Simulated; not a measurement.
# Co2O6BaNd, RPBE: a self-consistent calculation at fixed positions

Program: an electronic-structure code (development build), plane waves with its own PAW datasets. The cell is a known structure type with other elements put in, at an estimated volume. It was generated, and needn't be a real material.

## Input

Lengths are in Å, energies in eV and positions fractional. Keys for the starting density, mixing and convergence are left out.

```yaml
crystal:
  lattice:
    - [3.94905434, 0.0, 0.0]
    - [0.0, 3.94905434, 0.0]
    - [0.0, 0.0, 7.71137434]
  atoms:
    - { symbol: Co, position: [0.5, 0.5, 0.25] }
    - { symbol: Co, position: [0.5, 0.5, 0.75] }
    - { symbol: O, position: [0.5, 0.0, 0.2217] }
    - { symbol: O, position: [0.0, 0.5, 0.2217] }
    - { symbol: O, position: [0.5, 0.0, 0.7783] }
    - { symbol: O, position: [0.0, 0.5, 0.7783] }
    - { symbol: Ba, position: [0.0, 0.0, 0.0] }
    - { symbol: Nd, position: [0.0, 0.0, 0.5] }
    - { symbol: O, position: [0.5, 0.5, 0.0] }
    - { symbol: O, position: [0.5, 0.5, 0.5] }
kpoints:
  mp_grid: { grid: [5, 5, 3], shift: [0.0, 0.0, 0.5] }
magnetization:
  spin_polarized: false
scf:
  occupations: { method: fermi_dirac }
  lower_state_search: "off"
hamiltonian:
  pseudopotentials: { kind: paw }
  xc: rpbe
basis:
  ecutwfc: 420
```

## Result

- Free energy: -26976.8049 eV per cell, -2697.6805 eV per atom (its zero depends on the PAW datasets)
- Energy extrapolated to zero smearing: -26976.3514 eV per cell
- Valence electrons: 94
- k-points at the start of the run: 12
- Spin: not polarised

Electrons near each atom are the smooth valence density's integral over a sphere (radii in Å: Co 1.39, O 0.95, Ba 1.40, Nd 1.40). The spheres may overlap, only waves up to 11 Å⁻¹ are summed, and the values aren't ionic charges.

| Atom | Electrons |
|---|---|
| Co 1 | 17.34 |
| Co 2 | 17.34 |
| O 3 | 5.61 |
| O 4 | 5.61 |
| O 5 | 5.61 |
| O 6 | 5.61 |
| Ba 7 | 7.54 |
| Nd 8 | 11.27 |
| O 9 | 5.61 |
| O 10 | 5.64 |

Long-wave Fourier components of the smooth valence density, as its integral over the cell times exp(-iG·r), in electrons:

| h k l | d, Å | Re | Im |
|---|---|---|---|
| 0 0 1 | 7.711 | 0.44 | 0.00 |
| 0 1 0 | 3.949 | -24.1 | 0.00 |
| 1 0 0 | 3.949 | -24.1 | 0.00 |
| 0 0 2 | 3.856 | -22.9 | 0.00 |
| 0 1 1 | 3.515 | -3.16 | 0.00 |
| 0 1 -1 | 3.515 | -3.16 | 0.00 |
| 1 0 1 | 3.515 | -3.16 | 0.00 |
| 1 0 -1 | 3.515 | -3.16 | 0.00 |
| 1 1 0 | 2.792 | 24.3 | 0.00 |
| 1 -1 0 | 2.792 | 24.3 | 0.00 |
| 0 1 2 | 2.759 | 24.1 | 0.00 |
| 0 1 -2 | 2.759 | 24.1 | 0.00 |
| 1 0 2 | 2.759 | 24.1 | 0.00 |
| 1 0 -2 | 2.759 | 24.1 | 0.00 |

This state isn't known to be the ground state.
